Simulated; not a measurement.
# F10Bi2, a composed functional: a self-consistent calculation at fixed positions

Program: an electronic-structure code (development build), plane waves with its own PAW datasets. The cell is a slab in vacuum. It was generated, and needn't be a real material.

## Input

Lengths are in Å, energies in eV and positions fractional. Keys for the starting density, mixing and convergence are left out.

```yaml
crystal:
  lattice:
    - [5.070492, 0.0, 0.0]
    - [-0.637454, -4.909047, 0.0]
    - [0.0, 0.0, 23.27927018]
  atoms:
    - { symbol: F, position: [0.217158, 0.274729, 0.42627101] }
    - { symbol: F, position: [0.916359, 0.580875, 0.57718154] }
    - { symbol: F, position: [0.930083, 0.783139, 0.4467691] }
    - { symbol: F, position: [0.65306, 0.109799, 0.60532863] }
    - { symbol: F, position: [0.52194, 0.92483, 0.3819471] }
    - { symbol: F, position: [0.269164, 0.231397, 0.53919993] }
    - { symbol: F, position: [0.809743, 0.423144, 0.36513172] }
    - { symbol: F, position: [0.491187, 0.704659, 0.52330595] }
    - { symbol: Bi, position: [0.886802, 0.109079, 0.39807413] }
    - { symbol: Bi, position: [0.580631, 0.385741, 0.5611447] }
    - { symbol: F, position: [0.74921, 0.244916, 0.48139485] }
    - { symbol: F, position: [0.418694, 0.510318, 0.63486828] }
kpoints:
  mp_grid: { grid: [4, 4, 1], shift: [0.5, 0.5, 0.0] }
magnetization:
  spin_polarized: false
scf:
  occupations: { method: fermi_dirac }
  lower_state_search: "off"
hamiltonian:
  pseudopotentials: { kind: paw }
  xc: { exchange: { slater: 0.2, rpw86: 0.8 }, correlation: lyp }
efield:
  axis: 3
  dipole_correction: true
basis:
  ecutwfc: 420
```

## Result

- Free energy: -32823.0485 eV per cell, -2735.2540 eV per atom (its zero depends on the PAW datasets)
- Energy extrapolated to zero smearing: -32822.9522 eV per cell
- Valence electrons: 100
- k-points at the start of the run: 8
- Spin: not polarised

Electrons near each atom are the smooth valence density's integral over a sphere (radii in Å: F 0.96, Bi 1.40). The spheres may overlap, only waves up to 11 Å⁻¹ are summed, and the values aren't ionic charges.

| Atom | Electrons |
|---|---|
| F 1 | 6.69 |
| F 2 | 6.70 |
| F 3 | 6.61 |
| F 4 | 6.79 |
| F 5 | 6.64 |
| F 6 | 6.85 |
| F 7 | 6.76 |
| F 8 | 6.71 |
| Bi 9 | 13.45 |
| Bi 10 | 14.32 |
| F 11 | 6.69 |
| F 12 | 6.58 |

Long-wave Fourier components of the smooth valence density, as its integral over the cell times exp(-iG·r), in electrons:

| h k l | d, Å | Re | Im |
|---|---|---|---|
| 0 0 1 | 23.279 | -85.0 | -3.83 |
| 0 0 2 | 11.640 | 47.6 | 4.26 |
| 0 0 3 | 7.760 | -6.00 | -0.13 |
| 0 0 4 | 5.820 | -22.2 | -6.78 |
| 1 0 0 | 5.028 | -9.24 | 20.9 |
| 1 0 1 | 4.915 | 13.0 | -30.3 |
| 1 0 -1 | 4.915 | 2.11 | -3.58 |
| 0 1 0 | 4.909 | -7.36 | -21.3 |
| 0 1 1 | 4.803 | 4.35 | 6.09 |
| 0 1 -1 | 4.803 | 7.96 | 30.2 |
| 0 0 5 | 4.656 | 29.3 | 12.9 |
| 1 0 2 | 4.616 | -10.2 | 28.4 |
| 1 0 -2 | 4.616 | 2.72 | -14.2 |
| 0 1 2 | 4.523 | -1.63 | 9.35 |

This state isn't known to be the ground state.
